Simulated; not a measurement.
# Cs2Cd6Fe2, PBE: a self-consistent calculation at fixed positions

Program: an electronic-structure code (development build), plane waves with its own PAW datasets. The cell is a known structure type with other elements put in, at an estimated volume. It was generated, and needn't be a real material.

## Input

Lengths are in Å, energies in eV and positions fractional. Keys for the starting density, mixing and convergence are left out.

```yaml
crystal:
  lattice:
    - [3.558047, 6.162718, 0.0]
    - [-3.558047, 6.162718, 0.0]
    - [0.0, 0.0, 5.931715]
  atoms:
    - { symbol: Cs, position: [0.3333, 0.3334, 0.75] }
    - { symbol: Cs, position: [0.6666, 0.6667, 0.25] }
    - { symbol: Cd, position: [0.15754, 0.15754, 0.25] }
    - { symbol: Cd, position: [0.84246, 0.31508, 0.75] }
    - { symbol: Cd, position: [0.68492, 0.15754, 0.25] }
    - { symbol: Cd, position: [0.84246, 0.84246, 0.75] }
    - { symbol: Cd, position: [0.15754, 0.68492, 0.25] }
    - { symbol: Cd, position: [0.31508, 0.84246, 0.75] }
    - { symbol: Fe, position: [0.0, 0.0, 0.0] }
    - { symbol: Fe, position: [0.0, 0.0, 0.5] }
kpoints:
  mp_grid: { grid: [3, 3, 3], shift: [0.0, 0.0, 0.0] }
magnetization:
  spin_polarized: false
scf:
  occupations: { method: fermi_dirac }
  lower_state_search: "off"
hamiltonian:
  pseudopotentials: { kind: paw }
  xc: pbe
basis:
  ecutwfc: 420
```

## Result

- Free energy: -69823.5610 eV per cell, -6982.3561 eV per atom (its zero depends on the PAW datasets)
- Energy extrapolated to zero smearing: -69823.3818 eV per cell
- Valence electrons: 170
- k-points at the start of the run: 8
- Spin: not polarised

Electrons near each atom are the smooth valence density's integral over a sphere (radii in Å: Cs 1.40, Cd 1.40, Fe 1.40). The spheres may overlap, only waves up to 11 Å⁻¹ are summed, and the values aren't ionic charges.

| Atom | Electrons |
|---|---|
| Cs 1 | 6.73 |
| Cs 2 | 6.73 |
| Cd 3 | 18.87 |
| Cd 4 | 18.87 |
| Cd 5 | 18.87 |
| Cd 6 | 18.87 |
| Cd 7 | 18.87 |
| Cd 8 | 18.87 |
| Fe 9 | 16.02 |
| Fe 10 | 16.02 |

Long-wave Fourier components of the smooth valence density, as its integral over the cell times exp(-iG·r), in electrons:

| h k l | d, Å | Re | Im |
|---|---|---|---|
| 0 1 0 | 6.163 | 47.9 | 0.00 |
| 1 0 0 | 6.163 | 47.9 | 0.00 |
| 1 1 0 | 6.163 | 47.9 | 0.00 |
| 0 1 1 | 4.274 | -15.8 | 0.00 |
| 0 1 -1 | 4.274 | 15.8 | 0.00 |
| 1 0 1 | 4.274 | -15.8 | 0.00 |
| 1 0 -1 | 4.274 | 15.8 | 0.00 |
| 1 1 1 | 4.274 | 15.8 | 0.00 |
| 1 1 -1 | 4.274 | -15.8 | 0.00 |
| 1 -1 0 | 3.558 | 4.26 | 0.00 |
| 1 2 0 | 3.558 | 4.26 | 0.00 |
| 2 1 0 | 3.558 | 4.26 | 0.00 |
| 0 2 0 | 3.081 | -20.5 | 0.00 |
| 2 0 0 | 3.081 | -20.5 | 0.00 |

This state isn't known to be the ground state.
